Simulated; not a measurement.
# Cu2FeSnS4, a composed functional: a self-consistent calculation at fixed positions

Program: an electronic-structure code (development build), plane waves with its own PAW datasets. The cell matches entry 9004745 of the Crystallography Open Database, at 0.998 times its volume per atom.

## Input

Lengths are in Å, energies in eV and positions fractional. Keys for the starting density, mixing and convergence are left out.

```yaml
crystal:
  lattice:
    - [-2.7224596, 2.7224596, 5.3584919]
    - [2.7224596, -2.7224596, 5.3584919]
    - [2.7224596, 2.7224596, -5.3584919]
  atoms:
    - { symbol: Cu, position: [0.75, 0.25, 0.5] }
    - { symbol: Cu, position: [0.25, 0.75, 0.5] }
    - { symbol: Fe, position: [0.0, 0.0, 0.0] }
    - { symbol: Sn, position: [0.5, 0.5, 0.0] }
    - { symbol: S, position: [0.62593, 0.62593, 0.51162] }
    - { symbol: S, position: [0.37407, 0.88569, 0.0] }
    - { symbol: S, position: [0.11431, 0.11431, 0.48838] }
    - { symbol: S, position: [0.88569, 0.37407, 0.0] }
kpoints:
  mp_grid: { grid: [4, 4, 5], shift: [0.5, 0.5, 0.5] }
magnetization:
  spin_polarized: false
scf:
  occupations: { method: fermi_dirac }
  lower_state_search: "off"
hamiltonian:
  pseudopotentials: { kind: paw }
  xc: { exchange: { rpbe: 0.14, b88: 0.86 }, correlation: pbe }
basis:
  ecutwfc: 420
```

## Result

- Free energy: -27420.0799 eV per cell, -3427.5100 eV per atom (its zero depends on the PAW datasets)
- Energy extrapolated to zero smearing: -27419.9311 eV per cell
- Valence electrons: 92
- k-points at the start of the run: 26
- Spin: not polarised

Electrons near each atom are the smooth valence density's integral over a sphere (radii in Å: Cu 1.40, Fe 1.40, Sn 1.40, S 1.32). The spheres may overlap, only waves up to 11 Å⁻¹ are summed, and the values aren't ionic charges.

| Atom | Electrons |
|---|---|
| Cu 1 | 18.71 |
| Cu 2 | 18.71 |
| Fe 3 | 15.57 |
| Sn 4 | 12.41 |
| S 5 | 5.45 |
| S 6 | 5.45 |
| S 7 | 5.45 |
| S 8 | 5.45 |

Long-wave Fourier components of the smooth valence density, as its integral over the cell times exp(-iG·r), in electrons:

| h k l | d, Å | Re | Im |
|---|---|---|---|
| 1 1 -1 | 5.359 | -10.1 | 0.00 |
| 0 1 0 | 4.854 | 3.40 | 0.00 |
| 0 1 -1 | 4.854 | 3.40 | 0.00 |
| 1 0 0 | 4.854 | 3.40 | 0.00 |
| 1 0 -1 | 4.854 | 3.40 | 0.00 |
| 0 0 1 | 3.850 | -9.49 | 0.00 |
| 1 -1 0 | 3.850 | -9.49 | 0.00 |
| 0 2 -1 | 3.127 | 49.7 | 11.2 |
| 1 1 0 | 3.127 | 49.7 | -11.2 |
| 1 1 -2 | 3.127 | 49.7 | -11.2 |
| 2 0 -1 | 3.127 | 49.7 | 11.2 |
| 1 2 -2 | 2.987 | 3.07 | 0.00 |
| 1 2 -1 | 2.987 | 3.07 | 0.00 |
| 2 1 -2 | 2.987 | 3.07 | 0.00 |

This state isn't known to be the ground state.
